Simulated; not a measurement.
# Tl2K2Ga2, PBE: a self-consistent calculation at fixed positions

Program: an electronic-structure code (development build), plane waves with its own PAW datasets. The cell is a known structure type with other elements put in, then strained and with its atoms displaced. It was generated, and needn't be a real material.

## Input

Lengths are in Å, energies in eV and positions fractional. Keys for the starting density, mixing and convergence are left out.

```yaml
crystal:
  lattice:
    - [0.02953, 3.729989, -0.010094]
    - [6.423375, -1.812515, -0.008209]
    - [1.798607, 0.031362, -6.122861]
  atoms:
    - { symbol: Tl, position: [0.36551, 0.691616, 0.828086] }
    - { symbol: Tl, position: [0.61551, 0.247119, 0.151165] }
    - { symbol: K, position: [0.110907, 0.301989, 0.642797] }
    - { symbol: K, position: [0.897061, 0.813318, 0.292759] }
    - { symbol: Ga, position: [0.778531, 0.528116, 0.806917] }
    - { symbol: Ga, position: [0.252633, 0.486892, 0.239524] }
kpoints:
  mp_grid: { grid: [5, 3, 3], shift: [0.0, 0.5, 0.0] }
magnetization:
  spin_polarized: false
scf:
  occupations: { method: fermi_dirac }
  lower_state_search: "off"
hamiltonian:
  pseudopotentials: { kind: paw }
  xc: pbe
basis:
  ecutwfc: 420
```

## Result

- Free energy: -33522.9501 eV per cell, -5587.1584 eV per atom (its zero depends on the PAW datasets)
- Energy extrapolated to zero smearing: -33522.9070 eV per cell
- Valence electrons: 70
- k-points at the start of the run: 23
- Spin: not polarised

Electrons near each atom are the smooth valence density's integral over a sphere (radii in Å: Tl 1.40, K 1.40, Ga 1.40). The spheres may overlap, only waves up to 11 Å⁻¹ are summed, and the values aren't ionic charges.

| Atom | Electrons |
|---|---|
| Tl 1 | 11.93 |
| Tl 2 | 11.60 |
| K 3 | 8.11 |
| K 4 | 7.95 |
| Ga 5 | 13.13 |
| Ga 6 | 12.28 |

Long-wave Fourier components of the smooth valence density, as its integral over the cell times exp(-iG·r), in electrons:

| h k l | d, Å | Re | Im |
|---|---|---|---|
| 0 1 0 | 6.173 | -26.5 | 0.20 |
| 0 0 1 | 6.119 | 9.74 | -1.38 |
| 0 1 1 | 5.135 | -13.5 | -5.41 |
| 0 1 -1 | 3.836 | 1.93 | 7.38 |
| 1 0 0 | 3.584 | -0.93 | -1.03 |
| 1 -1 0 | 3.557 | -1.25 | 3.63 |
| 1 0 1 | 3.218 | -12.2 | 5.24 |
| 1 -1 -1 | 3.183 | -8.47 | -2.39 |
| 0 2 1 | 3.137 | 10.1 | -5.96 |
| 0 1 2 | 3.115 | -4.53 | -9.32 |
| 0 2 0 | 3.087 | -2.31 | 0.07 |
| 0 0 2 | 3.059 | -27.9 | 1.73 |
| 1 0 -1 | 2.981 | -4.23 | 2.99 |
| 1 -1 1 | 2.977 | -4.46 | -7.53 |

This state isn't known to be the ground state.
